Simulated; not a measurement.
# H2Sb4, PBE: a self-consistent calculation at fixed positions

Program: an electronic-structure code (development build), plane waves with its own PAW datasets. The cell is a known structure type with other elements put in, at an estimated volume. It was generated, and needn't be a real material.

## Input

Lengths are in Å, energies in eV and positions fractional. Keys for the starting density, mixing and convergence are left out.

```yaml
crystal:
  lattice:
    - [0.0, 3.380235, 0.0]
    - [4.643726, -1.690117, 0.0]
    - [-0.768819, 1.690117, -6.890896]
  atoms:
    - { symbol: H, position: [0.8452, 0.3922, 0.7018] }
    - { symbol: H, position: [0.1548, 0.6078, 0.2982] }
    - { symbol: Sb, position: [0.1665, 0.2568, 0.9688] }
    - { symbol: Sb, position: [0.8785, 0.7432, 0.0312] }
    - { symbol: Sb, position: [0.5933, 0.8021, 0.6067] }
    - { symbol: Sb, position: [0.3979, 0.1979, 0.3933] }
kpoints:
  mp_grid: { grid: [6, 4, 3], shift: [0.5, 0.5, 0.5] }
magnetization:
  spin_polarized: false
scf:
  occupations: { method: gaussian, width: 0.2695 }
  lower_state_search: "off"
hamiltonian:
  pseudopotentials: { kind: paw }
  xc: pbe
basis:
  ecutwfc: 420
```

## Result

- Free energy: -25964.2801 eV per cell, -4327.3800 eV per atom (its zero depends on the PAW datasets)
- Energy extrapolated to zero smearing: -25964.2318 eV per cell
- Valence electrons: 62
- k-points at the start of the run: 36
- Spin: not polarised

Electrons near each atom are the smooth valence density's integral over a sphere (radii in Å: H 0.66, Sb 1.40). The spheres may overlap, only waves up to 11 Å⁻¹ are summed, and the values aren't ionic charges.

| Atom | Electrons |
|---|---|
| H 1 | 0.53 |
| H 2 | 0.53 |
| Sb 3 | 13.26 |
| Sb 4 | 13.26 |
| Sb 5 | 12.96 |
| Sb 6 | 12.97 |

Long-wave Fourier components of the smooth valence density, as its integral over the cell times exp(-iG·r), in electrons:

| h k l | d, Å | Re | Im |
|---|---|---|---|
| 0 0 1 | 6.891 | 4.70 | 0.00 |
| 0 1 0 | 4.615 | 5.14 | 0.00 |
| 0 1 -1 | 4.048 | 1.57 | 0.00 |
| 0 1 1 | 3.652 | -12.7 | 0.00 |
| 0 0 2 | 3.445 | 21.4 | 0.00 |
| 1 -1 1 | 3.119 | -2.93 | -2.00 |
| 1 0 0 | 3.119 | -2.93 | -2.00 |
| 1 0 1 | 3.068 | 17.3 | -1.79 |
| 1 -1 0 | 3.068 | 17.3 | -1.79 |
| 0 1 -2 | 2.921 | -20.6 | 0.00 |
| 1 0 -1 | 2.659 | 23.7 | -0.58 |
| 1 -1 2 | 2.659 | 23.7 | -0.58 |
| 0 1 2 | 2.625 | 21.3 | 0.00 |
| 1 0 2 | 2.566 | 19.0 | -1.73 |

This state isn't known to be the ground state.
